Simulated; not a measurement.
# S6Tl4As2, r2SCAN: a self-consistent calculation at fixed positions

Program: an electronic-structure code (development build), plane waves with its own PAW datasets. The cell is a known structure type with other elements put in, at an estimated volume. It was generated, and needn't be a real material.

## Input

Lengths are in Å, energies in eV and positions fractional. Keys for the starting density, mixing and convergence are left out.

```yaml
crystal:
  lattice:
    - [0.0, 3.742559, 0.0]
    - [11.243774, -1.87128, 0.0]
    - [0.507628, 0.0, -7.187246]
  atoms:
    - { symbol: S, position: [0.087, 0.174, 0.9884] }
    - { symbol: S, position: [0.913, 0.826, 0.0116] }
    - { symbol: Tl, position: [0.5059, 0.0118, 0.7475] }
    - { symbol: Tl, position: [0.4941, 0.9882, 0.2525] }
    - { symbol: Tl, position: [0.3364, 0.6728, 0.7875] }
    - { symbol: Tl, position: [0.6636, 0.3272, 0.2125] }
    - { symbol: As, position: [0.1491, 0.2982, 0.7188] }
    - { symbol: As, position: [0.8509, 0.7018, 0.2812] }
    - { symbol: S, position: [0.0894, 0.1788, 0.472] }
    - { symbol: S, position: [0.9106, 0.8212, 0.528] }
    - { symbol: S, position: [0.7141, 0.4282, 0.712] }
    - { symbol: S, position: [0.2859, 0.5718, 0.288] }
kpoints:
  mp_grid: { grid: [5, 2, 3], shift: [0.0, 0.5, 0.5] }
magnetization:
  spin_polarized: false
scf:
  occupations: { method: fermi_dirac }
  lower_state_search: "off"
hamiltonian:
  pseudopotentials: { kind: paw }
  xc: r2scan
basis:
  ecutwfc: 500
```

## Result

- Free energy: -61001.0421 eV per cell, -5083.4202 eV per atom (its zero depends on the PAW datasets)
- Energy extrapolated to zero smearing: -61000.9793 eV per cell
- Valence electrons: 118
- k-points at the start of the run: 15
- Spin: not polarised

Electrons near each atom are the smooth valence density's integral over a sphere (radii in Å: S 1.32, Tl 1.40, As 1.40). The spheres may overlap, only waves up to 11 Å⁻¹ are summed, and the values aren't ionic charges.

| Atom | Electrons |
|---|---|
| S 1 | 5.26 |
| S 2 | 5.26 |
| Tl 3 | 11.18 |
| Tl 4 | 11.18 |
| Tl 5 | 11.18 |
| Tl 6 | 11.18 |
| As 7 | 14.09 |
| As 8 | 14.09 |
| S 9 | 5.27 |
| S 10 | 5.27 |
| S 11 | 5.24 |
| S 12 | 5.24 |

Long-wave Fourier components of the smooth valence density, as its integral over the cell times exp(-iG·r), in electrons:

| h k l | d, Å | Re | Im |
|---|---|---|---|
| 0 1 0 | 11.216 | 4.37 | 0.00 |
| 0 0 1 | 7.187 | -2.69 | 0.00 |
| 0 1 1 | 6.255 | 12.2 | 0.00 |
| 0 1 -1 | 5.867 | -9.65 | 0.00 |
| 0 2 0 | 5.608 | -18.0 | 0.00 |
| 0 2 1 | 4.581 | -2.21 | 0.00 |
| 0 2 -1 | 4.278 | 2.57 | 0.00 |
| 0 3 0 | 3.739 | 35.3 | 0.00 |
| 1 0 0 | 3.692 | -1.83 | 0.00 |
| 1 -1 0 | 3.692 | -1.83 | 0.00 |
| 0 0 2 | 3.594 | -43.6 | 0.00 |
| 0 1 2 | 3.494 | -5.13 | 0.00 |
| 0 3 1 | 3.417 | -1.16 | 0.00 |
| 0 1 -2 | 3.354 | 19.5 | 0.00 |

This state isn't known to be the ground state.
